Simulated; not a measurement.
# Au2N2Sr4Hg2La2Cs2Se6, a composed functional: a self-consistent calculation at fixed positions

Program: an electronic-structure code (development build), plane waves with its own PAW datasets. The cell is a stack of two films. It was generated, and needn't be a real material.

## Input

Lengths are in Å, energies in eV and positions fractional. Keys for the starting density, mixing and convergence are left out.

```yaml
crystal:
  lattice:
    - [8.888521, 0.076265, -0.002188]
    - [0.909609, -3.942395, 0.007093]
    - [-0.004154, -0.031425, 16.972518]
  atoms:
    - { symbol: Au, position: [0.212691, 0.864353, 0.226911] }
    - { symbol: Au, position: [0.349786, 0.7664, 0.096429] }
    - { symbol: "N", position: [0.664482, 0.647673, 0.241106] }
    - { symbol: "N", position: [0.889761, 0.088729, 0.088778] }
    - { symbol: Sr, position: [0.8395, 0.017874, 0.231751] }
    - { symbol: Sr, position: [0.709347, 0.618949, 0.086365] }
    - { symbol: Sr, position: [0.484527, 0.194798, 0.232527] }
    - { symbol: Sr, position: [0.081823, 0.353933, 0.072637] }
    - { symbol: Hg, position: [0.107603, 0.41728, 0.582788] }
    - { symbol: Hg, position: [0.921191, 0.47873, 0.905529] }
    - { symbol: La, position: [0.053877, 0.899644, 0.743917] }
    - { symbol: La, position: [0.996698, 0.963226, 0.410181] }
    - { symbol: Cs, position: [0.542453, 0.72429, 0.58497] }
    - { symbol: Cs, position: [0.518494, 0.217603, 0.901661] }
    - { symbol: Se, position: [0.255567, 0.317931, 0.718206] }
    - { symbol: Se, position: [0.761419, 0.549117, 0.404629] }
    - { symbol: Se, position: [0.751411, 0.575757, 0.770658] }
    - { symbol: Se, position: [0.271273, 0.298065, 0.470443] }
    - { symbol: Se, position: [0.913357, 0.952258, 0.576986] }
    - { symbol: Se, position: [0.157812, 0.913752, 0.907944] }
kpoints:
  mp_grid: { grid: [2, 5, 1], shift: [0.0, 0.0, 0.5] }
magnetization:
  spin_polarized: false
scf:
  occupations: { method: fermi_dirac, width: 0.0742 }
  lower_state_search: "off"
hamiltonian:
  pseudopotentials: { kind: paw }
  xc: { exchange: { b88: 0.25, rpw86: 0.75 }, correlation: pbe }
basis:
  ecutwfc: 420
```

## Result

- Free energy: -126315.7222 eV per cell, -6315.7861 eV per atom (its zero depends on the PAW datasets)
- Energy extrapolated to zero smearing: -126315.6552 eV per cell
- Valence electrons: 264
- k-points at the start of the run: 6
- Spin: not polarised

Electrons near each atom are the smooth valence density's integral over a sphere (radii in Å: Au 1.40, N 1.02, Sr 1.40, Hg 1.40, La 1.40, Cs 1.40, Se 1.40). The spheres may overlap, only waves up to 11 Å⁻¹ are summed, and the values aren't ionic charges.

| Atom | Electrons |
|---|---|
| Au 1 | 17.90 |
| Au 2 | 17.92 |
| N 3 | 4.66 |
| N 4 | 4.71 |
| Sr 5 | 8.24 |
| Sr 6 | 8.20 |
| Sr 7 | 8.13 |
| Sr 8 | 8.22 |
| Hg 9 | 18.84 |
| Hg 10 | 18.56 |
| La 11 | 8.30 |
| La 12 | 8.22 |
| Cs 13 | 6.67 |
| Cs 14 | 6.68 |
| Se 15 | 15.22 |
| Se 16 | 15.00 |
| Se 17 | 14.92 |
| Se 18 | 15.10 |
| Se 19 | 15.15 |
| Se 20 | 14.98 |

Long-wave Fourier components of the smooth valence density, as its integral over the cell times exp(-iG·r), in electrons:

| h k l | d, Å | Re | Im |
|---|---|---|---|
| 0 0 1 | 16.972 | 0.76 | 5.13 |
| 1 0 0 | 8.678 | 50.9 | -21.2 |
| 0 0 2 | 8.486 | 1.82 | -16.8 |
| 1 0 -1 | 7.731 | -11.3 | -27.3 |
| 1 0 1 | 7.723 | -9.58 | 24.9 |
| 1 0 -2 | 6.071 | 42.5 | -12.9 |
| 1 0 2 | 6.063 | -10.1 | 3.90 |
| 0 0 3 | 5.657 | -30.1 | 10.6 |
| 1 0 -3 | 4.742 | -7.27 | -14.6 |
| 1 0 3 | 4.737 | 11.0 | 27.4 |
| 2 0 0 | 4.339 | -36.9 | 2.93 |
| 0 0 4 | 4.243 | -6.75 | 10.1 |
| 2 0 -1 | 4.205 | -4.14 | -5.02 |
| 2 0 1 | 4.202 | 17.4 | 18.9 |

This state isn't known to be the ground state.
